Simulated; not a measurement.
# NS2Cl6Bi, a composed functional: a self-consistent calculation at fixed positions

Program: an electronic-structure code (development build), plane waves with its own PAW datasets. The cell is a known structure type with other elements put in, then strained and with its atoms displaced. It was generated, and needn't be a real material.

## Input

Lengths are in Å, energies in eV and positions fractional. Keys for the starting density, mixing and convergence are left out.

```yaml
crystal:
  lattice:
    - [0.07, -0.057872, 7.022434]
    - [4.752998, -4.196707, 3.589896]
    - [4.509583, 3.994528, -3.497826]
  atoms:
    - { symbol: "N", position: [0.999773, 0.500997, 0.49762] }
    - { symbol: S, position: [0.184857, 0.315445, 0.685557] }
    - { symbol: S, position: [0.817778, 0.67955, 0.318177] }
    - { symbol: Cl, position: [0.293232, 0.706785, 0.293369] }
    - { symbol: Cl, position: [0.706599, 0.295072, 0.70325] }
    - { symbol: Bi, position: [0.999813, 0.997835, 0.000211] }
    - { symbol: Cl, position: [0.236373, 0.176888, 0.175964] }
    - { symbol: Cl, position: [0.239506, 0.820362, 0.82153] }
    - { symbol: Cl, position: [0.762837, 0.178192, 0.174163] }
    - { symbol: Cl, position: [0.764028, 0.81896, 0.822885] }
kpoints:
  mp_grid: { grid: [4, 3, 3], shift: [0.0, 0.5, 0.0] }
magnetization:
  spin_polarized: false
scf:
  occupations: { method: fermi_dirac }
  lower_state_search: "off"
hamiltonian:
  pseudopotentials: { kind: paw }
  xc: { exchange: r2scan, correlation: pbe }
basis:
  ecutwfc: 500
```

## Result

- Free energy: -21110.1931 eV per cell, -2111.0193 eV per atom (its zero depends on the PAW datasets)
- Energy extrapolated to zero smearing: -21110.1931 eV per cell
- Valence electrons: 74
- k-points at the start of the run: 19
- Spin: not polarised

Electrons near each atom are the smooth valence density's integral over a sphere (radii in Å: N 1.02, S 1.32, Cl 1.28, Bi 1.40). The spheres may overlap, only waves up to 11 Å⁻¹ are summed, and the values aren't ionic charges.

| Atom | Electrons |
|---|---|
| N 1 | 5.45 |
| S 2 | 5.76 |
| S 3 | 5.96 |
| Cl 4 | 6.28 |
| Cl 5 | 6.26 |
| Bi 6 | 13.09 |
| Cl 7 | 6.29 |
| Cl 8 | 6.30 |
| Cl 9 | 6.32 |
| Cl 10 | 6.29 |

Long-wave Fourier components of the smooth valence density, as its integral over the cell times exp(-iG·r), in electrons:

| h k l | d, Å | Re | Im |
|---|---|---|---|
| 0 1 0 | 6.241 | 11.0 | 0.21 |
| 0 0 1 | 5.981 | 11.2 | 0.06 |
| 1 1 0 | 5.646 | 10.9 | -0.08 |
| 1 0 -1 | 5.542 | 10.9 | 0.09 |
| 1 1 -1 | 5.354 | 18.2 | 0.21 |
| 1 0 0 | 5.272 | 18.2 | -0.05 |
| 0 1 1 | 4.627 | 20.4 | 0.03 |
| 0 1 -1 | 4.063 | 20.0 | 0.12 |
| 1 2 0 | 3.578 | 12.1 | 0.14 |
| 2 1 -1 | 3.510 | 10.2 | 0.17 |
| 1 -1 -1 | 3.501 | 12.0 | -0.07 |
| 1 1 1 | 3.455 | 11.7 | 0.09 |
| 1 0 -2 | 3.429 | 11.5 | 0.22 |
| 1 2 -1 | 3.361 | 2.39 | 0.39 |

This state isn't known to be the ground state.
